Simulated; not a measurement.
# Zr2Si2As2, a composed functional: a self-consistent calculation at fixed positions

Program: an electronic-structure code (development build), plane waves with its own PAW datasets. The cell is a known structure type with other elements put in, at an estimated volume. It was generated, and needn't be a real material.

## Input

Lengths are in Å, energies in eV and positions fractional. Keys for the starting density, mixing and convergence are left out.

```yaml
crystal:
  lattice:
    - [0.0, 3.76454, 0.0]
    - [3.76454, 0.0, 0.0]
    - [1.88227, 1.88227, -7.345855]
  atoms:
    - { symbol: Zr, position: [0.32097, 0.32097, 0.35806] }
    - { symbol: Zr, position: [0.67903, 0.67903, 0.64194] }
    - { symbol: Si, position: [0.5, 0.0, 0.0] }
    - { symbol: Si, position: [0.0, 0.5, 0.0] }
    - { symbol: As, position: [0.13029, 0.13029, 0.73942] }
    - { symbol: As, position: [0.86971, 0.86971, 0.26058] }
kpoints:
  mp_grid: { grid: [5, 5, 3], shift: [0.0, 0.0, 0.5] }
magnetization:
  spin_polarized: false
scf:
  occupations: { method: fermi_dirac, width: 0.0388 }
  lower_state_search: "off"
hamiltonian:
  pseudopotentials: { kind: paw }
  xc: { exchange: { b88: 0.71, rpbe: 0.29 }, correlation: pbe }
basis:
  ecutwfc: 420
```

## Result

- Free energy: -19401.1979 eV per cell, -3233.5330 eV per atom (its zero depends on the PAW datasets)
- Energy extrapolated to zero smearing: -19401.1861 eV per cell
- Valence electrons: 62
- k-points at the start of the run: 24
- Spin: not polarised

Electrons near each atom are the smooth valence density's integral over a sphere (radii in Å: Zr 1.40, Si 1.40, As 1.40). The spheres may overlap, only waves up to 11 Å⁻¹ are summed, and the values aren't ionic charges.

| Atom | Electrons |
|---|---|
| Zr 1 | 10.10 |
| Zr 2 | 10.10 |
| Si 3 | 3.37 |
| Si 4 | 3.37 |
| As 5 | 14.43 |
| As 6 | 14.43 |

Long-wave Fourier components of the smooth valence density, as the integral over the cell of the density times exp(-iG·r), in electrons:

| h k l | d, Å | Re | Im |
|---|---|---|---|
| 0 0 1 | 7.346 | -8.56 | 0.00 |
| 0 0 2 | 3.673 | -21.9 | 0.00 |
| 0 1 0 | 3.647 | 9.15 | 0.00 |
| 0 1 1 | 3.647 | 9.14 | 0.00 |
| 1 0 0 | 3.647 | 9.15 | 0.00 |
| 1 0 1 | 3.647 | 9.14 | 0.00 |
| 0 1 -1 | 2.985 | -4.18 | 0.00 |
| 1 0 -1 | 2.985 | -4.18 | 0.00 |
| 0 1 2 | 2.985 | -4.19 | 0.00 |
| 1 0 2 | 2.985 | -4.19 | 0.00 |
| 1 1 1 | 2.662 | 27.2 | 0.00 |
| 1 -1 0 | 2.662 | 27.2 | 0.00 |
| 1 1 0 | 2.503 | -7.99 | 0.00 |
| 1 1 2 | 2.503 | -7.99 | 0.00 |

This state isn't known to be the ground state.
